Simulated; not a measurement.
# Cl12Ir3Hg, PBE: a self-consistent calculation at fixed positions

Program: an electronic-structure code (development build), plane waves with its own PAW datasets. The cell is a crystal's, with a point defect. It was generated, and needn't be a real material.

## Input

Lengths are in Å, energies in eV and positions fractional. Keys for the starting density, mixing and convergence are left out.

```yaml
crystal:
  lattice:
    - [-3.477239, 4.958671, 0.055454]
    - [3.338803, 0.019614, 10.56455]
    - [3.454497, 4.942559, -0.029379]
  atoms:
    - { symbol: Cl, position: [0.275188, 0.074305, 0.455041] }
    - { symbol: Cl, position: [0.796737, 0.071113, 0.954781] }
    - { symbol: Cl, position: [0.989956, 0.435668, 0.799472] }
    - { symbol: Cl, position: [0.476304, 0.427424, 0.246573] }
    - { symbol: Cl, position: [0.730406, 0.920128, 0.542133] }
    - { symbol: Cl, position: [0.221808, 0.90792, 0.035853] }
    - { symbol: Cl, position: [0.035123, 0.577505, 0.200183] }
    - { symbol: Cl, position: [0.560477, 0.57179, 0.752034] }
    - { symbol: Ir, position: [0.051557, 0.074582, 0.219964] }
    - { symbol: Ir, position: [0.214181, 0.414429, 0.030961] }
    - { symbol: Hg, position: [0.947143, 0.91151, 0.792893] }
    - { symbol: Ir, position: [0.810568, 0.579437, 0.944033] }
    - { symbol: Cl, position: [0.331877, 0.249555, 0.897939] }
    - { symbol: Cl, position: [0.920384, 0.253963, 0.339273] }
    - { symbol: Cl, position: [0.650855, 0.740611, 0.096777] }
    - { symbol: Cl, position: [0.084762, 0.755889, 0.653509] }
kpoints:
  mp_grid: { grid: [3, 2, 4], shift: [0.0, 0.5, 0.0] }
magnetization:
  spin_polarized: false
scf:
  occupations: { method: fermi_dirac }
  lower_state_search: "off"
hamiltonian:
  pseudopotentials: { kind: paw }
  xc: pbe
basis:
  ecutwfc: 420
```

## Result

- Free energy: -62577.5199 eV per cell, -3911.0950 eV per atom (its zero depends on the PAW datasets)
- Energy extrapolated to zero smearing: -62577.4171 eV per cell
- Valence electrons: 155
- k-points at the start of the run: 12
- Spin: not polarised

Electrons near each atom are the smooth valence density's integral over a sphere (radii in Å: Cl 1.28, Ir 1.40, Hg 1.40). The spheres may overlap, only waves up to 11 Å⁻¹ are summed, and the values aren't ionic charges.

| Atom | Electrons |
|---|---|
| Cl 1 | 6.31 |
| Cl 2 | 6.25 |
| Cl 3 | 6.46 |
| Cl 4 | 6.28 |
| Cl 5 | 6.32 |
| Cl 6 | 6.19 |
| Cl 7 | 6.25 |
| Cl 8 | 6.40 |
| Ir 9 | 15.89 |
| Ir 10 | 16.21 |
| Hg 11 | 19.10 |
| Ir 12 | 16.35 |
| Cl 13 | 6.34 |
| Cl 14 | 6.29 |
| Cl 15 | 6.35 |
| Cl 16 | 6.43 |

Long-wave Fourier components of the smooth valence density, as its integral over the cell times exp(-iG·r), in electrons:

| h k l | d, Å | Re | Im |
|---|---|---|---|
| 0 1 0 | 10.604 | 1.75 | 3.71 |
| 1 0 0 | 5.527 | 43.0 | 0.15 |
| 0 0 1 | 5.497 | 41.1 | 4.74 |
| 1 -1 0 | 5.464 | 41.7 | -2.83 |
| 0 1 1 | 5.451 | -42.8 | 1.09 |
| 0 2 0 | 5.302 | 33.5 | 4.78 |
| 1 0 1 | 4.950 | -4.99 | 3.23 |
| 1 1 1 | 4.495 | -32.4 | 0.28 |
| 1 1 0 | 4.483 | -3.03 | 3.31 |
| 1 -1 1 | 4.477 | 25.4 | 3.23 |
| 0 1 -1 | 4.458 | 0.72 | 0.66 |
| 0 2 1 | 4.385 | -3.02 | 3.69 |
| 1 -2 0 | 4.384 | 0.42 | -0.14 |
| 1 2 1 | 3.628 | -2.35 | 3.34 |

This state isn't known to be the ground state.
